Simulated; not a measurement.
# Ca2OsO2, PBE with spin-orbit coupling: a self-consistent calculation at fixed positions

Program: an electronic-structure code (development build), plane waves with its own PAW datasets. The cell is a known structure type with other elements put in, at an estimated volume. It was generated, and needn't be a real material.

## Input

Lengths are in Å, energies in eV and positions fractional. Keys for the starting density, mixing and convergence are left out.

```yaml
crystal:
  lattice:
    - [0.0, 3.694969, 0.0]
    - [3.694969, 0.0, 0.0]
    - [1.847484, 1.847484, -6.000492]
  atoms:
    - { symbol: Ca, position: [0.6574, 0.6574, 0.6852] }
    - { symbol: Ca, position: [0.3426, 0.3426, 0.3148] }
    - { symbol: Os, position: [0.0, 0.0, 0.0] }
    - { symbol: O, position: [0.8686, 0.8686, 0.2628] }
    - { symbol: O, position: [0.1314, 0.1314, 0.7372] }
kpoints:
  mp_grid: { grid: [5, 5, 3], shift: [0.0, 0.0, 0.0] }
magnetization:
  noncollinear: true
  spin_orbit: true
scf:
  occupations: { method: fermi_dirac }
hamiltonian:
  pseudopotentials: { kind: paw_fr }
  xc: pbe
basis:
  ecutwfc: 420
```

## Result

- Free energy: -16179.2376 eV per cell, -3235.8475 eV per atom (its zero depends on the PAW datasets)
- Energy extrapolated to zero smearing: -16179.1944 eV per cell
- Valence electrons: 48
- k-points at the start of the run: 24
- Spin: spinor wavefunctions, with every site's spin moment under 0.01 μB

Electrons near each atom are the smooth valence density's integral over a sphere (radii in Å: Ca 1.40, Os 1.40, O 0.95). The spheres may overlap, only waves up to 11 Å⁻¹ are summed, and the values aren't ionic charges.

| Atom | Electrons |
|---|---|
| Ca 1 | 8.56 |
| Ca 2 | 8.56 |
| Os 3 | 17.18 |
| O 4 | 6.08 |
| O 5 | 6.08 |

Long-wave Fourier components of the smooth valence density, as its integral over the cell times exp(-iG·r), in electrons:

| h k l | d, Å | Re | Im |
|---|---|---|---|
| 0 0 1 | 6.000 | 6.34 | 0.00 |
| 0 1 0 | 3.531 | 9.89 | 0.00 |
| 0 1 1 | 3.531 | 9.89 | 0.00 |
| 1 0 0 | 3.531 | 9.89 | 0.00 |
| 1 0 1 | 3.531 | 9.89 | 0.00 |
| 0 0 2 | 3.000 | -6.93 | 0.00 |
| 1 0 -1 | 2.714 | 11.7 | 0.00 |
| 0 1 2 | 2.714 | 11.7 | 0.00 |
| 0 1 -1 | 2.714 | 11.7 | 0.00 |
| 1 0 2 | 2.714 | 11.7 | 0.00 |
| 1 1 1 | 2.613 | 25.6 | 0.00 |
| 1 -1 0 | 2.613 | 25.6 | 0.00 |
| 1 1 0 | 2.396 | 2.53 | 0.00 |
| 1 -1 1 | 2.396 | 2.53 | 0.00 |

A later search on this cell and these settings reached a state 1.5 meV per atom lower, so the state above isn't the ground state.
